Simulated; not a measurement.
# Ge8O15C, PBE: a self-consistent calculation at fixed positions

Program: an electronic-structure code (development build), plane waves with its own PAW datasets. The cell is a crystal's, with a point defect. It was generated, and needn't be a real material.

## Input

Lengths are in Å, energies in eV and positions fractional. Keys for the starting density, mixing and convergence are left out.

```yaml
crystal:
  lattice:
    - [4.39010057, 4.39010057, 0.0]
    - [-4.39010057, 4.39010057, 0.0]
    - [0.0, 0.0, 5.79493275]
  atoms:
    - { symbol: Ge, position: [0.0, 0.0, 0.0] }
    - { symbol: Ge, position: [0.0, 0.0, 0.5] }
    - { symbol: Ge, position: [0.5, 0.5, 0.0] }
    - { symbol: Ge, position: [0.5, 0.5, 0.5] }
    - { symbol: Ge, position: [0.5, 0.0, 0.25] }
    - { symbol: Ge, position: [0.5, 0.0, 0.75] }
    - { symbol: Ge, position: [0.0, 0.5, 0.25] }
    - { symbol: Ge, position: [0.0, 0.5, 0.75] }
    - { symbol: O, position: [0.304, 0.0, 0.0] }
    - { symbol: O, position: [0.304, 0.0, 0.5] }
    - { symbol: O, position: [0.804, 0.5, 0.0] }
    - { symbol: O, position: [0.804, 0.5, 0.5] }
    - { symbol: O, position: [0.696, 0.0, 0.0] }
    - { symbol: O, position: [0.696, 0.0, 0.5] }
    - { symbol: O, position: [0.196, 0.5, 0.0] }
    - { symbol: O, position: [0.196, 0.5, 0.5] }
    - { symbol: O, position: [0.5, 0.696, 0.25] }
    - { symbol: O, position: [0.5, 0.696, 0.75] }
    - { symbol: O, position: [0.0, 0.196, 0.25] }
    - { symbol: O, position: [0.0, 0.196, 0.75] }
    - { symbol: O, position: [0.5, 0.304, 0.25] }
    - { symbol: O, position: [0.5, 0.304, 0.75] }
    - { symbol: O, position: [0.0, 0.804, 0.25] }
    - { symbol: C, position: [0.0, 0.804, 0.75], spin: 2.0 }
kpoints:
  mp_grid: { grid: [3, 3, 3], shift: [0.5, 0.5, 0.5] }
magnetization:
  spin_polarized: true
scf:
  occupations: { method: fermi_dirac }
hamiltonian:
  pseudopotentials: { kind: paw }
  xc: pbe
basis:
  ecutwfc: 420
```

## Result

- Free energy: -43115.4917 eV per cell, -1796.4788 eV per atom (its zero depends on the PAW datasets)
- Energy extrapolated to zero smearing: -43115.4849 eV per cell
- Valence electrons: 206
- k-points at the start of the run: 8
- Spin: collinear, with every site's spin moment under 0.01 μB

Electrons near each atom are the smooth valence density's integral over a sphere (radii in Å: Ge 1.40, O 0.95, C 1.06). The spheres may overlap, only waves up to 11 Å⁻¹ are summed, and the values aren't ionic charges.

| Atom | Electrons |
|---|---|
| Ge 1 | 14.57 |
| Ge 2 | 14.57 |
| Ge 3 | 14.44 |
| Ge 4 | 14.44 |
| Ge 5 | 14.44 |
| Ge 6 | 14.45 |
| Ge 7 | 14.44 |
| Ge 8 | 14.58 |
| O 9 | 5.83 |
| O 10 | 5.83 |
| O 11 | 5.83 |
| O 12 | 5.83 |
| O 13 | 5.83 |
| O 14 | 5.83 |
| O 15 | 5.83 |
| O 16 | 5.83 |
| O 17 | 5.83 |
| O 18 | 5.83 |
| O 19 | 5.83 |
| O 20 | 5.83 |
| O 21 | 5.83 |
| O 22 | 5.83 |
| O 23 | 5.84 |
| C 24 | 3.91 |

Long-wave Fourier components of the smooth valence density, as its integral over the cell times exp(-iG·r), in electrons:

| h k l | d, Å | Re | Im |
|---|---|---|---|
| 0 1 0 | 6.208 | -0.70 | -1.96 |
| 1 0 0 | 6.208 | -1.94 | 0.00 |
| 0 0 1 | 5.795 | 0.00 | -2.11 |
| 1 1 0 | 4.390 | -0.66 | -1.93 |
| 1 -1 0 | 4.390 | -0.66 | 1.93 |
| 0 1 1 | 4.236 | 2.11 | -0.74 |
| 0 1 -1 | 4.236 | -2.11 | 0.74 |
| 1 0 1 | 4.236 | 0.00 | -2.06 |
| 1 0 -1 | 4.236 | 0.00 | 2.06 |
| 1 1 1 | 3.499 | 2.01 | -0.73 |
| 1 1 -1 | 3.499 | -2.01 | 0.73 |
| 1 -1 1 | 3.499 | -2.01 | -0.73 |
| 1 -1 -1 | 3.499 | 2.01 | 0.73 |
| 0 2 0 | 3.104 | 86.6 | -1.36 |

This state isn't known to be the ground state.
